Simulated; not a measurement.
# Sn2P2O6H2, PBE: a self-consistent calculation at fixed positions

Program: an electronic-structure code (development build), plane waves with its own PAW datasets. The cell is strained, with displaced atoms. It was generated, and needn't be a real material.

## Input

Lengths are in Å, energies in eV and positions fractional. Keys for the starting density, mixing and convergence are left out.

```yaml
crystal:
  lattice:
    - [4.518625, 0.089624, 3.978621]
    - [3.285636, -6.027397, 0.022777]
    - [2.378247, 0.09697, -4.036085]
  atoms:
    - { symbol: Sn, position: [0.758638, 0.267932, 0.821638] }
    - { symbol: Sn, position: [0.024018, 0.731222, 0.601267] }
    - { symbol: P, position: [0.368862, 0.275182, 0.24416] }
    - { symbol: P, position: [0.636382, 0.713768, 0.031298] }
    - { symbol: O, position: [0.595333, 0.165484, 0.181598] }
    - { symbol: O, position: [0.757829, 0.842771, 0.838446] }
    - { symbol: O, position: [0.148189, 0.438225, 0.972577] }
    - { symbol: O, position: [0.581965, 0.558918, 0.922118] }
    - { symbol: O, position: [0.418179, 0.388264, 0.490329] }
    - { symbol: O, position: [0.799142, 0.620712, 0.378143] }
    - { symbol: H, position: [0.264696, 0.144026, 0.366736] }
    - { symbol: H, position: [0.41775, 0.852197, 0.0374] }
kpoints:
  mp_grid: { grid: [4, 3, 4], shift: [0.0, 0.5, 0.5] }
magnetization:
  spin_polarized: false
scf:
  occupations: { method: fermi_dirac }
  lower_state_search: "off"
hamiltonian:
  pseudopotentials: { kind: paw }
  xc: pbe
basis:
  ecutwfc: 420
```

## Result

- Free energy: -16997.8987 eV per cell, -1416.4916 eV per atom (its zero depends on the PAW datasets)
- Energy extrapolated to zero smearing: -16997.8987 eV per cell
- Valence electrons: 76
- k-points at the start of the run: 24
- Spin: not polarised

Electrons near each atom are the smooth valence density's integral over a sphere (radii in Å: Sn 1.40, P 1.39, O 0.95, H 0.66). The spheres may overlap, only waves up to 11 Å⁻¹ are summed, and the values aren't ionic charges.

| Atom | Electrons |
|---|---|
| Sn 1 | 12.21 |
| Sn 2 | 12.32 |
| P 3 | 9.28 |
| P 4 | 9.23 |
| O 5 | 6.02 |
| O 6 | 5.87 |
| O 7 | 5.92 |
| O 8 | 6.10 |
| O 9 | 5.89 |
| O 10 | 5.90 |
| H 11 | 0.82 |
| H 12 | 0.84 |

Long-wave Fourier components of the smooth valence density, as its integral over the cell times exp(-iG·r), in electrons:

| h k l | d, Å | Re | Im |
|---|---|---|---|
| 0 1 0 | 6.114 | -15.9 | -0.04 |
| 1 0 0 | 5.401 | -2.44 | 17.8 |
| 1 1 0 | 5.244 | -1.61 | 17.8 |
| 0 0 1 | 4.372 | 5.00 | 10.4 |
| 0 1 1 | 4.237 | -5.18 | -9.93 |
| 1 0 -1 | 4.016 | -0.02 | -1.72 |
| 1 -1 0 | 3.416 | 2.28 | -10.2 |
| 1 1 -1 | 3.381 | 1.82 | -20.0 |
| 1 1 1 | 3.335 | -0.45 | 0.06 |
| 1 -1 -1 | 3.332 | -0.70 | 20.3 |
| 1 2 0 | 3.297 | 1.42 | -10.4 |
| 0 1 -1 | 3.125 | 4.76 | -5.43 |
| 0 2 0 | 3.057 | -16.0 | -0.02 |
| 1 0 1 | 2.999 | -14.3 | 15.0 |

This state isn't known to be the ground state.
